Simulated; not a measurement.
# Si4As2S4P, PBE: a self-consistent calculation at fixed positions

Program: an electronic-structure code (development build), plane waves with its own PAW datasets. The cell is a crystal's, with a point defect. It was generated, and needn't be a real material.

## Input

Lengths are in Å, energies in eV and positions fractional. Keys for the starting density, mixing and convergence are left out.

```yaml
crystal:
  lattice:
    - [0.01114, 3.876451, 0.000247]
    - [5.167065, -1.923102, 0.095968]
    - [-0.241771, 1.937387, -10.610814]
  atoms:
    - { symbol: Si, position: [0.961882, 0.719302, 0.822548] }
    - { symbol: Si, position: [0.052641, 0.271021, 0.173174] }
    - { symbol: Si, position: [0.823746, 0.235656, 0.599644] }
    - { symbol: Si, position: [0.169553, 0.758688, 0.39549] }
    - { symbol: As, position: [0.379397, 0.770162, 0.981491] }
    - { symbol: As, position: [0.616679, 0.218045, 0.004038] }
    - { symbol: S, position: [0.212332, 0.185666, 0.759214] }
    - { symbol: S, position: [0.748156, 0.790832, 0.238293] }
    - { symbol: S, position: [0.59798, 0.771955, 0.599118] }
    - { symbol: S, position: [0.390696, 0.204763, 0.399754] }
    - { symbol: P, position: [0.596683, 0.412288, 0.232248] }
kpoints:
  mp_grid: { grid: [5, 4, 2], shift: [0.5, 0.0, 0.5] }
magnetization:
  spin_polarized: false
scf:
  occupations: { method: gaussian, width: 0.0134 }
  lower_state_search: "off"
hamiltonian:
  pseudopotentials: { kind: paw }
  xc: pbe
total_charge: 1
basis:
  ecutwfc: 420
```

## Result

- Free energy: -16622.7789 eV per cell, -1511.1617 eV per atom (its zero depends on the PAW datasets)
- Energy extrapolated to zero smearing: -16622.7786 eV per cell
- Valence electrons: 74
- k-points at the start of the run: 20
- Spin: not polarised

Electrons near each atom are the smooth valence density's integral over a sphere (radii in Å: Si 1.40, As 1.40, S 1.32, P 1.39). The spheres may overlap, only waves up to 11 Å⁻¹ are summed, and the values aren't ionic charges.

| Atom | Electrons |
|---|---|
| Si 1 | 2.83 |
| Si 2 | 3.59 |
| Si 3 | 2.81 |
| Si 4 | 2.92 |
| As 5 | 13.98 |
| As 6 | 13.95 |
| S 7 | 5.12 |
| S 8 | 5.54 |
| S 9 | 5.08 |
| S 10 | 5.40 |
| P 11 | 5.55 |

Long-wave Fourier components of the smooth valence density, as its integral over the cell times exp(-iG·r), in electrons:

| h k l | d, Å | Re | Im |
|---|---|---|---|
| 0 0 1 | 10.604 | 18.4 | -3.24 |
| 0 0 2 | 5.302 | 14.2 | 1.29 |
| 0 1 0 | 5.169 | 5.52 | -1.33 |
| 0 1 -1 | 4.725 | 3.53 | -3.27 |
| 0 1 1 | 4.572 | 0.32 | 2.72 |
| 0 1 -2 | 3.781 | 6.19 | 0.00 |
| 0 1 2 | 3.626 | 2.53 | 2.03 |
| 1 0 0 | 3.593 | -18.4 | 0.90 |
| 1 -1 1 | 3.580 | -20.4 | -1.33 |
| 1 0 1 | 3.575 | -7.67 | 1.86 |
| 1 -1 0 | 3.562 | -9.37 | -1.37 |
| 0 0 3 | 3.535 | 19.3 | 5.06 |
| 1 0 -1 | 3.253 | -15.6 | -1.54 |
| 1 -1 2 | 3.244 | -16.7 | -0.19 |

This state isn't known to be the ground state.
